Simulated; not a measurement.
# Pb2Ga4O8, BLYP: a self-consistent calculation at fixed positions

Program: an electronic-structure code (development build), plane waves with its own PAW datasets. The cell is a known structure type with other elements put in, at an estimated volume, with no exact symmetry. It was generated, and needn't be a real material.

## Input

Lengths are in Å, energies in eV and positions fractional. Keys for the starting density, mixing and convergence are left out.

```yaml
crystal:
  lattice:
    - [2.88130121, -0.03104265, 4.62074457]
    - [0.00021907, 8.63045082, -0.05843711]
    - [-2.56433388, -0.03118059, 4.6288696]
  atoms:
    - { symbol: Pb, position: [0.058759, 0.258606, 0.965153] }
    - { symbol: Pb, position: [0.938264, 0.756901, 0.011264] }
    - { symbol: Ga, position: [0.310047, 0.042049, 0.383187] }
    - { symbol: Ga, position: [0.645494, 0.938532, 0.681012] }
    - { symbol: Ga, position: [0.638512, 0.55667, 0.770407] }
    - { symbol: Ga, position: [0.331557, 0.449567, 0.385384] }
    - { symbol: O, position: [0.384646, 0.069431, 0.991044] }
    - { symbol: O, position: [0.381445, 0.456055, 0.981433] }
    - { symbol: O, position: [0.973085, 0.00857, 0.684607] }
    - { symbol: O, position: [0.015538, 0.491037, 0.670762] }
    - { symbol: O, position: [0.631028, 0.844783, 0.326831] }
    - { symbol: O, position: [0.669896, 0.553829, 0.331345] }
    - { symbol: O, position: [0.644617, 0.738231, 0.858708] }
    - { symbol: O, position: [0.377182, 0.2413, 0.47574] }
kpoints:
  mp_grid: { grid: [4, 2, 4], shift: [0.0, 0.5, 0.0] }
magnetization:
  spin_polarized: false
scf:
  occupations: { method: fermi_dirac, width: 0.0292 }
  lower_state_search: "off"
hamiltonian:
  pseudopotentials: { kind: paw }
  xc: blyp
basis:
  ecutwfc: 420
```

## Result

- Free energy: -43593.1491 eV per cell, -3113.7964 eV per atom (its zero depends on the PAW datasets)
- Energy extrapolated to zero smearing: -43593.1491 eV per cell
- Valence electrons: 128
- k-points at the start of the run: 16
- Spin: not polarised

Electrons near each atom are the smooth valence density's integral over a sphere (radii in Å: Pb 1.40, Ga 1.40, O 0.95). The spheres may overlap, only waves up to 11 Å⁻¹ are summed, and the values aren't ionic charges.

| Atom | Electrons |
|---|---|
| Pb 1 | 11.84 |
| Pb 2 | 12.41 |
| Ga 3 | 12.84 |
| Ga 4 | 12.52 |
| Ga 5 | 14.41 |
| Ga 6 | 13.20 |
| O 7 | 5.64 |
| O 8 | 5.90 |
| O 9 | 5.74 |
| O 10 | 5.80 |
| O 11 | 5.72 |
| O 12 | 5.60 |
| O 13 | 5.92 |
| O 14 | 5.71 |

Long-wave Fourier components of the smooth valence density, as the integral over the cell of the density times exp(-iG·r), in electrons:

| h k l | d, Å | Re | Im |
|---|---|---|---|
| 0 1 0 | 8.630 | -2.90 | 3.99 |
| 1 0 0 | 4.760 | -14.3 | -0.16 |
| 0 0 1 | 4.625 | 0.24 | 12.2 |
| 1 0 1 | 4.625 | -3.77 | 14.3 |
| 0 2 0 | 4.315 | 23.2 | 2.25 |
| 1 -1 0 | 4.179 | 35.0 | 1.96 |
| 1 1 0 | 4.156 | -31.0 | -4.49 |
| 1 -1 1 | 4.099 | -7.86 | 0.98 |
| 0 1 -1 | 4.089 | 2.43 | 5.67 |
| 0 1 1 | 4.064 | -11.6 | 5.71 |
| 1 1 1 | 4.054 | 7.05 | -5.28 |
| 1 -2 0 | 3.207 | -19.0 | -6.85 |
| 1 2 0 | 3.187 | -21.0 | -5.67 |
| 1 -2 1 | 3.176 | -33.8 | -4.14 |

This state isn't known to be the ground state.
